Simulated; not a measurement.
# Eu2C2O6, PBE: a self-consistent calculation at fixed positions

Program: an electronic-structure code (development build), plane waves with its own PAW datasets. The cell is a known structure type with other elements put in, then strained and with its atoms displaced. It was generated, and needn't be a real material.

## Input

Lengths are in Å, energies in eV and positions fractional. Keys for the starting density, mixing and convergence are left out.

```yaml
crystal:
  lattice:
    - [2.656745, 4.607242, -0.016583]
    - [-2.656641, 4.607182, -0.018016]
    - [0.001631, -3.094681, 6.175546]
  atoms:
    - { symbol: Eu, position: [0.99213, 0.993789, 0.993921] }
    - { symbol: Eu, position: [0.490719, 0.507626, 0.493939] }
    - { symbol: C, position: [0.242712, 0.255421, 0.756249] }
    - { symbol: C, position: [0.755683, 0.751324, 0.253859] }
    - { symbol: O, position: [0.498522, 0.005166, 0.748563] }
    - { symbol: O, position: [0.249668, 0.501646, 0.745945] }
    - { symbol: O, position: [0.995575, 0.244979, 0.750271] }
    - { symbol: O, position: [0.4961, 0.997798, 0.245639] }
    - { symbol: O, position: [0.760326, 0.494267, 0.250931] }
    - { symbol: O, position: [0.006071, 0.752667, 0.245739] }
kpoints:
  mp_grid: { grid: [4, 4, 3], shift: [0.5, 0.5, 0.5] }
magnetization:
  spin_polarized: true
scf:
  occupations: { method: fermi_dirac, width: 0.012 }
hamiltonian:
  pseudopotentials: { kind: paw }
  xc: pbe
basis:
  ecutwfc: 420
```

## Result

- Free energy: -21446.0206 eV per cell, -2144.6021 eV per atom (its zero depends on the PAW datasets)
- Energy extrapolated to zero smearing: -21446.0206 eV per cell
- Valence electrons: 78
- k-points at the start of the run: 24
- Spin: collinear
- Total spin moment of the cell: about 14.0 μB

Electrons near each atom are the smooth valence density's integral over a sphere (radii in Å: Eu 1.40, C 1.06, O 0.95). The spheres may overlap, only waves up to 11 Å⁻¹ are summed, and the values aren't ionic charges. The spin moments are the program's own, from other spheres that don't overlap.

| Atom | Electrons | Spin moment, μB |
|---|---|---|
| Eu 1 | 14.81 | 6.68 |
| Eu 2 | 14.79 | 6.70 |
| C 3 | 5.33 | 0.02 |
| C 4 | 5.27 | 0.02 |
| O 5 | 5.87 | -0.01 |
| O 6 | 5.85 | -0.01 |
| O 7 | 5.88 | -0.01 |
| O 8 | 5.86 | -0.01 |
| O 9 | 5.86 | -0.01 |
| O 10 | 5.86 | -0.01 |

Long-wave Fourier components of the smooth valence density, as its integral over the cell times exp(-iG·r), in electrons:

| h k l | d, Å | Re | Im |
|---|---|---|---|
| 0 0 1 | 6.164 | 0.14 | 0.00 |
| 1 1 -1 | 4.478 | 0.07 | 0.79 |
| 1 0 0 | 4.463 | 0.57 | -0.36 |
| 0 1 0 | 4.462 | 0.20 | 0.87 |
| 0 1 -1 | 4.128 | 8.95 | -1.03 |
| 1 0 -1 | 4.126 | 9.21 | 0.63 |
| 1 1 0 | 4.111 | 9.13 | 1.21 |
| 1 1 -2 | 3.276 | 33.8 | -0.62 |
| 1 0 1 | 3.256 | 34.3 | 1.59 |
| 0 1 1 | 3.255 | 34.9 | 0.68 |
| 0 0 2 | 3.082 | -11.6 | 1.07 |
| 0 1 -2 | 2.889 | -0.41 | 1.17 |
| 1 0 -2 | 2.888 | -0.21 | 0.00 |
| 1 1 1 | 2.873 | -0.34 | 0.92 |

This state isn't known to be the ground state.
